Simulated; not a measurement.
# Hf2Cd4, a composed functional: a self-consistent calculation at fixed positions

Program: an electronic-structure code (development build), plane waves with its own PAW datasets. The cell is a known structure type with other elements put in, then strained and with its atoms displaced. It was generated, and needn't be a real material.

## Input

Lengths are in Å, energies in eV and positions fractional. Keys for the starting density, mixing and convergence are left out.

```yaml
crystal:
  lattice:
    - [0.118486, 4.271322, 4.236235]
    - [4.014619, 0.233364, 4.121357]
    - [4.097298, 4.239122, 0.150685]
  atoms:
    - { symbol: Hf, position: [0.038889, 0.989081, 0.978284] }
    - { symbol: Hf, position: [0.302511, 0.253141, 0.228712] }
    - { symbol: Cd, position: [0.669226, 0.623536, 0.589723] }
    - { symbol: Cd, position: [0.047692, 0.697713, 0.677512] }
    - { symbol: Cd, position: [0.5779, 0.673461, 0.11015] }
    - { symbol: Cd, position: [0.649984, 0.132039, 0.607017] }
kpoints:
  mp_grid: { grid: [4, 4, 4], shift: [0.0, 0.0, 0.0] }
magnetization:
  spin_polarized: false
scf:
  occupations: { method: fermi_dirac }
  lower_state_search: "off"
hamiltonian:
  pseudopotentials: { kind: paw }
  xc: { exchange: b88, correlation: lyp }
basis:
  ecutwfc: 420
```

## Result

- Free energy: -64567.7220 eV per cell, -10761.2870 eV per atom (its zero depends on the PAW datasets)
- Energy extrapolated to zero smearing: -64567.6081 eV per cell
- Valence electrons: 132
- k-points at the start of the run: 36
- Spin: not polarised

Electrons near each atom are the smooth valence density's integral over a sphere (radii in Å: Hf 1.40, Cd 1.40). The spheres may overlap, only waves up to 11 Å⁻¹ are summed, and the values aren't ionic charges.

| Atom | Electrons |
|---|---|
| Hf 1 | 23.74 |
| Hf 2 | 23.71 |
| Cd 3 | 18.87 |
| Cd 4 | 19.03 |
| Cd 5 | 18.95 |
| Cd 6 | 19.01 |

Long-wave Fourier components of the smooth valence density, as its integral over the cell times exp(-iG·r), in electrons:

| h k l | d, Å | Re | Im |
|---|---|---|---|
| 1 1 1 | 4.899 | 0.16 | 0.18 |
| 1 0 0 | 4.712 | -2.85 | 5.48 |
| 0 0 1 | 4.670 | 2.51 | 5.28 |
| 0 1 0 | 4.544 | 7.20 | 9.94 |
| 1 0 1 | 4.128 | -9.87 | 0.44 |
| 1 1 0 | 4.097 | -0.69 | 3.68 |
| 0 1 1 | 3.993 | -5.61 | 6.51 |
| 2 1 1 | 3.006 | 31.0 | -10.3 |
| 1 1 2 | 2.943 | 31.8 | -12.0 |
| 1 2 1 | 2.869 | 29.2 | -13.0 |
| 1 0 -1 | 2.850 | 32.7 | -35.5 |
| 0 1 -1 | 2.819 | 33.6 | -0.95 |
| 1 -1 0 | 2.802 | 33.9 | -15.5 |
| 2 1 2 | 2.563 | 27.8 | -29.4 |

This state isn't known to be the ground state.
